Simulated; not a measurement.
# Li6P2C8, PBE: a self-consistent calculation at fixed positions

Program: an electronic-structure code (development build), plane waves with its own PAW datasets. The cell is a known structure type with other elements put in, then strained and with its atoms displaced. It was generated, and needn't be a real material.

## Input

Lengths are in Å, energies in eV and positions fractional. Keys for the starting density, mixing and convergence are left out.

```yaml
crystal:
  lattice:
    - [5.973069, -0.087913, 0.058002]
    - [-0.075325, 4.966112, 0.009025]
    - [0.046054, 0.008364, 4.630323]
  atoms:
    - { symbol: Li, position: [0.229963, 0.297255, 0.987553] }
    - { symbol: Li, position: [0.264621, 0.656629, 0.468456] }
    - { symbol: Li, position: [0.757666, 0.32893, 0.967462] }
    - { symbol: Li, position: [0.730957, 0.663736, 0.483082] }
    - { symbol: Li, position: [0.483735, 0.819527, 0.985601] }
    - { symbol: Li, position: [0.991721, 0.193857, 0.500983] }
    - { symbol: P, position: [0.019834, 0.837578, 0.994674] }
    - { symbol: P, position: [0.496407, 0.178869, 0.473406] }
    - { symbol: C, position: [0.21225, 0.684331, 0.881476] }
    - { symbol: C, position: [0.304385, 0.35444, 0.423907] }
    - { symbol: C, position: [0.785577, 0.691272, 0.921375] }
    - { symbol: C, position: [0.723656, 0.302775, 0.409622] }
    - { symbol: C, position: [0.00289, 0.101785, 0.872299] }
    - { symbol: C, position: [0.509141, 0.878543, 0.403356] }
    - { symbol: C, position: [0.504264, 0.166048, 0.825964] }
    - { symbol: C, position: [0.01131, 0.811571, 0.311476] }
kpoints:
  mp_grid: { grid: [3, 4, 4], shift: [0.0, 0.5, 0.5] }
magnetization:
  spin_polarized: false
scf:
  occupations: { method: fermi_dirac }
  lower_state_search: "off"
hamiltonian:
  pseudopotentials: { kind: paw }
  xc: pbe
basis:
  ecutwfc: 420
```

## Result

- Free energy: -4711.5686 eV per cell, -294.4730 eV per atom (its zero depends on the PAW datasets)
- Energy extrapolated to zero smearing: -4711.4500 eV per cell
- Valence electrons: 60
- k-points at the start of the run: 24
- Spin: not polarised

Electrons near each atom are the smooth valence density's integral over a sphere (radii in Å: Li 1.40, P 1.39, C 1.06). The spheres may overlap, only waves up to 11 Å⁻¹ are summed, and the values aren't ionic charges.

| Atom | Electrons |
|---|---|
| Li 1 | 4.11 |
| Li 2 | 5.04 |
| Li 3 | 4.20 |
| Li 4 | 4.25 |
| Li 5 | 4.22 |
| Li 6 | 4.26 |
| P 7 | 8.93 |
| P 8 | 8.49 |
| C 9 | 4.07 |
| C 10 | 4.16 |
| C 11 | 3.85 |
| C 12 | 4.09 |
| C 13 | 4.25 |
| C 14 | 4.03 |
| C 15 | 3.81 |
| C 16 | 4.03 |

Long-wave Fourier components of the smooth valence density, as its integral over the cell times exp(-iG·r), in electrons:

| h k l | d, Å | Re | Im |
|---|---|---|---|
| 1 0 0 | 5.970 | -0.19 | -0.57 |
| 0 1 0 | 4.964 | 2.90 | 0.30 |
| 0 0 1 | 4.630 | -0.59 | 0.61 |
| 1 -1 0 | 3.875 | -0.65 | -3.33 |
| 1 1 0 | 3.762 | 1.36 | 3.93 |
| 1 0 1 | 3.694 | 6.14 | 0.22 |
| 1 0 -1 | 3.624 | 5.40 | -0.76 |
| 0 1 1 | 3.393 | 3.64 | 4.80 |
| 0 1 -1 | 3.379 | -0.08 | 3.12 |
| 1 -1 1 | 2.986 | 0.93 | -1.83 |
| 2 0 0 | 2.985 | 1.06 | -0.33 |
| 1 -1 -1 | 2.957 | 1.68 | -1.68 |
| 1 1 1 | 2.942 | 1.45 | -0.79 |
| 1 1 -1 | 2.898 | -0.33 | -1.03 |

This state isn't known to be the ground state.
